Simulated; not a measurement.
# PdPtF6, PBE +U: a self-consistent calculation at fixed positions

Program: an electronic-structure code (development build), plane waves with its own PAW datasets. The cell is strained, with displaced atoms. It was generated, and needn't be a real material.

## Input

Lengths are in Å, energies in eV and positions fractional. Keys for the starting density, mixing and convergence are left out.

```yaml
crystal:
  lattice:
    - [5.020848, -0.104689, -0.022015]
    - [-2.601087, 4.348116, 0.053598]
    - [0.039589, -2.817262, 4.631908]
  atoms:
    - { symbol: Pd, position: [0.043714, 0.027218, 0.993718], spin: 1.0 }
    - { symbol: Pt, position: [0.445055, 0.932156, 0.464699], spin: 0.0 }
    - { symbol: F, position: [0.254986, 0.200922, 0.749504], spin: 0.0 }
    - { symbol: F, position: [0.605605, 0.871978, 0.719452], spin: 0.0 }
    - { symbol: F, position: [0.880944, 0.458651, 0.743045], spin: 0.0 }
    - { symbol: F, position: [0.66629, 0.795609, 0.262938], spin: 0.0 }
    - { symbol: F, position: [0.424003, 0.119935, 0.245681], spin: 0.0 }
    - { symbol: F, position: [0.112364, 0.519869, 0.209918], spin: 0.0 }
kpoints:
  mp_grid: { grid: [5, 5, 4], shift: [0.0, 0.0, 0.5] }
magnetization:
  spin_polarized: true
scf:
  occupations: { method: methfessel_paxton, width: 0.0109 }
hamiltonian:
  pseudopotentials: { kind: paw }
  xc: pbe
  hubbard:
    projectors: all-electron-ortho-atomic
    sites: [{ species: Pd, l: d, u_eff: 1.14 }]
    double_counting: amf
basis:
  ecutwfc: 420
```

## Result

- Free energy: -24336.1590 eV per cell, -3042.0199 eV per atom (its zero depends on the PAW datasets)
- Energy extrapolated to zero smearing: -24336.1590 eV per cell
- Valence electrons: 78
- k-points at the start of the run: 50
- Spin: collinear
- Total spin moment of the cell: about 2.0 μB

Electrons near each atom are the smooth valence density's integral over a sphere (radii in Å: Pd 1.40, Pt 1.40, F 0.96). The spheres may overlap, only waves up to 11 Å⁻¹ are summed, and the values aren't ionic charges. The spin moments are the program's own, from other spheres that don't overlap.

| Atom | Electrons | Spin moment, μB |
|---|---|---|
| Pd 1 | 17.18 | 1.15 |
| Pt 2 | 18.66 | 0.07 |
| F 3 | 6.71 | 0.13 |
| F 4 | 6.80 | 0.04 |
| F 5 | 6.66 | 0.06 |
| F 6 | 6.85 | 0.02 |
| F 7 | 6.79 | 0.08 |
| F 8 | 6.95 | 0.07 |

Eigenvalues of the Hubbard occupation matrices (spin up; spin down):

- Pd 1 4d: 0.96 0.96 0.99 0.99 0.99; 0.28 0.29 0.98 0.99 0.99

Long-wave Fourier components of the smooth valence density, as the integral over the cell of the density times exp(-iG·r), in electrons:

| h k l | d, Å | Re | Im |
|---|---|---|---|
| 0 0 1 | 4.660 | 0.62 | -2.23 |
| 1 -1 0 | 4.229 | -2.63 | 2.84 |
| 0 1 -1 | 4.081 | -6.87 | -6.43 |
| 1 0 0 | 4.074 | -3.45 | -7.79 |
| 1 -1 1 | 3.703 | 24.8 | 2.64 |
| 0 1 0 | 3.690 | 24.4 | 2.30 |
| 1 0 -1 | 3.630 | 29.3 | -8.26 |
| 1 -1 -1 | 2.763 | 18.2 | -7.20 |
| 1 0 1 | 2.704 | 17.4 | 3.67 |
| 0 1 -2 | 2.684 | 18.5 | -3.44 |
| 1 -2 1 | 2.532 | 1.02 | -2.43 |
| 2 -1 0 | 2.509 | 5.01 | -3.97 |
| 1 1 -1 | 2.442 | 6.66 | 0.74 |
| 0 1 1 | 2.364 | 5.12 | -7.29 |

This state isn't known to be the ground state.
